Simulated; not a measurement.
# N2Zr2Br2, r2SCAN: a self-consistent calculation at fixed positions

Program: an electronic-structure code (development build), plane waves with its own PAW datasets. The cell is a known structure type with other elements put in, at an estimated volume. It was generated, and needn't be a real material.

## Input

Lengths are in Å, energies in eV and positions fractional. Keys for the starting density, mixing and convergence are left out.

```yaml
crystal:
  lattice:
    - [3.78913, 0.0, 0.0]
    - [0.0, 3.78913, 0.0]
    - [0.0, 0.0, 7.637825]
  atoms:
    - { symbol: "N", position: [0.0, 0.0, 0.0] }
    - { symbol: "N", position: [0.5, 0.5, 0.0] }
    - { symbol: Zr, position: [0.0, 0.5, 0.144] }
    - { symbol: Zr, position: [0.5, 0.0, 0.856] }
    - { symbol: Br, position: [0.0, 0.5, 0.65] }
    - { symbol: Br, position: [0.5, 0.0, 0.35] }
kpoints:
  mp_grid: { grid: [5, 5, 3], shift: [0.0, 0.0, 0.5] }
magnetization:
  spin_polarized: false
scf:
  occupations: { method: fermi_dirac }
  lower_state_search: "off"
hamiltonian:
  pseudopotentials: { kind: paw }
  xc: r2scan
basis:
  ecutwfc: 500
```

## Result

- Free energy: -14755.4154 eV per cell, -2459.2359 eV per atom (its zero depends on the PAW datasets)
- Energy extrapolated to zero smearing: -14755.4153 eV per cell
- Valence electrons: 48
- k-points at the start of the run: 12
- Spin: not polarised

Electrons near each atom are the smooth valence density's integral over a sphere (radii in Å: N 1.02, Zr 1.40, Br 1.40). The spheres may overlap, only waves up to 11 Å⁻¹ are summed, and the values aren't ionic charges.

| Atom | Electrons |
|---|---|
| N 1 | 5.01 |
| N 2 | 5.01 |
| Zr 3 | 10.05 |
| Zr 4 | 10.05 |
| Br 5 | 6.15 |
| Br 6 | 6.15 |

Long-wave Fourier components of the smooth valence density, as the integral over the cell of the density times exp(-iG·r), in electrons:

| h k l | d, Å | Re | Im |
|---|---|---|---|
| 0 0 1 | 7.638 | 15.3 | 0.00 |
| 0 0 2 | 3.819 | 2.52 | 0.00 |
| 0 1 1 | 3.394 | 0.00 | 4.57 |
| 0 1 -1 | 3.394 | 0.00 | -4.57 |
| 1 0 1 | 3.394 | 0.00 | -4.57 |
| 1 0 -1 | 3.394 | 0.00 | 4.57 |
| 0 1 2 | 2.690 | 0.00 | 14.4 |
| 0 1 -2 | 2.690 | 0.00 | -14.4 |
| 1 0 2 | 2.690 | 0.00 | -14.4 |
| 1 0 -2 | 2.690 | 0.00 | 14.4 |
| 1 1 0 | 2.679 | -8.21 | 0.00 |
| 1 -1 0 | 2.679 | -8.21 | 0.00 |
| 0 0 3 | 2.546 | 0.94 | 0.00 |
| 1 1 1 | 2.528 | 2.46 | 0.00 |

This state isn't known to be the ground state.
